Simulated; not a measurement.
# Co2YI2, r2SCANh: a self-consistent calculation at fixed positions

Program: an electronic-structure code (development build), plane waves with its own PAW datasets. The cell is a known structure type with other elements put in, then strained and with its atoms displaced. It was generated, and needn't be a real material.

## Input

Lengths are in Å, energies in eV and positions fractional. Keys for the starting density, mixing and convergence are left out.

```yaml
crystal:
  lattice:
    - [-0.050384, 4.460738, 0.046587]
    - [4.707384, -0.050384, 0.100008]
    - [2.19376, 2.142411, -6.228457]
  atoms:
    - { symbol: Co, position: [0.757461, 0.225406, 0.492523] }
    - { symbol: Co, position: [0.275634, 0.739029, 0.485965] }
    - { symbol: "Y", position: [0.023423, 0.035698, 0.97359] }
    - { symbol: I, position: [0.360056, 0.369423, 0.230701] }
    - { symbol: I, position: [0.650026, 0.627951, 0.760613] }
kpoints:
  mp_grid: { grid: [3, 3, 2], shift: [0, 0, 0] }
magnetization:
  spin_polarized: false
scf:
  occupations: { method: fermi_dirac }
hamiltonian:
  pseudopotentials: { kind: paw }
  xc: r2scanh
basis:
  ecutwfc: 500
```

## Result

The hybrid ran on the mesh above. Its free energy and density were then corrected to a 4×4×3 mesh, by adding the change that an r2SCAN run showed between the two meshes.

- Free energy: -29170.6960 eV per cell, -5834.1392 eV per atom (its zero depends on the PAW datasets)
- Valence electrons: 79
- k-points at the start of the run: 10
- Spin: not polarised

Electrons near each atom are the smooth valence density's integral over a sphere (radii in Å: Co 1.39, Y 1.40, I 1.40). The spheres may overlap, only waves up to 11 Å⁻¹ are summed, and the values aren't ionic charges.

| Atom | Electrons |
|---|---|
| Co 1 | 16.22 |
| Co 2 | 16.20 |
| Y 3 | 8.61 |
| I 4 | 15.09 |
| I 5 | 15.09 |

Long-wave Fourier components of the smooth valence density, as its integral over the cell times exp(-iG·r), in electrons:

| h k l | d, Å | Re | Im |
|---|---|---|---|
| 0 0 1 | 6.296 | -20.1 | -0.60 |
| 0 1 0 | 4.469 | -9.58 | -1.67 |
| 0 1 1 | 4.345 | -13.8 | -1.27 |
| 1 0 0 | 4.232 | -10.3 | -0.37 |
| 1 0 1 | 4.176 | -13.3 | 0.19 |
| 1 -1 0 | 3.273 | 1.32 | 5.28 |
| 0 1 -1 | 3.201 | 17.3 | -2.44 |
| 1 1 1 | 3.200 | -0.03 | -3.03 |
| 0 0 2 | 3.148 | 10.1 | 4.13 |
| 1 0 -1 | 3.089 | 21.9 | -2.86 |
| 0 1 2 | 3.067 | 16.2 | 1.28 |
| 1 0 2 | 3.025 | 13.7 | 1.14 |
| 1 -1 1 | 2.921 | 33.4 | -2.54 |
| 1 1 0 | 2.905 | 26.4 | -1.54 |

This state isn't known to be the ground state.
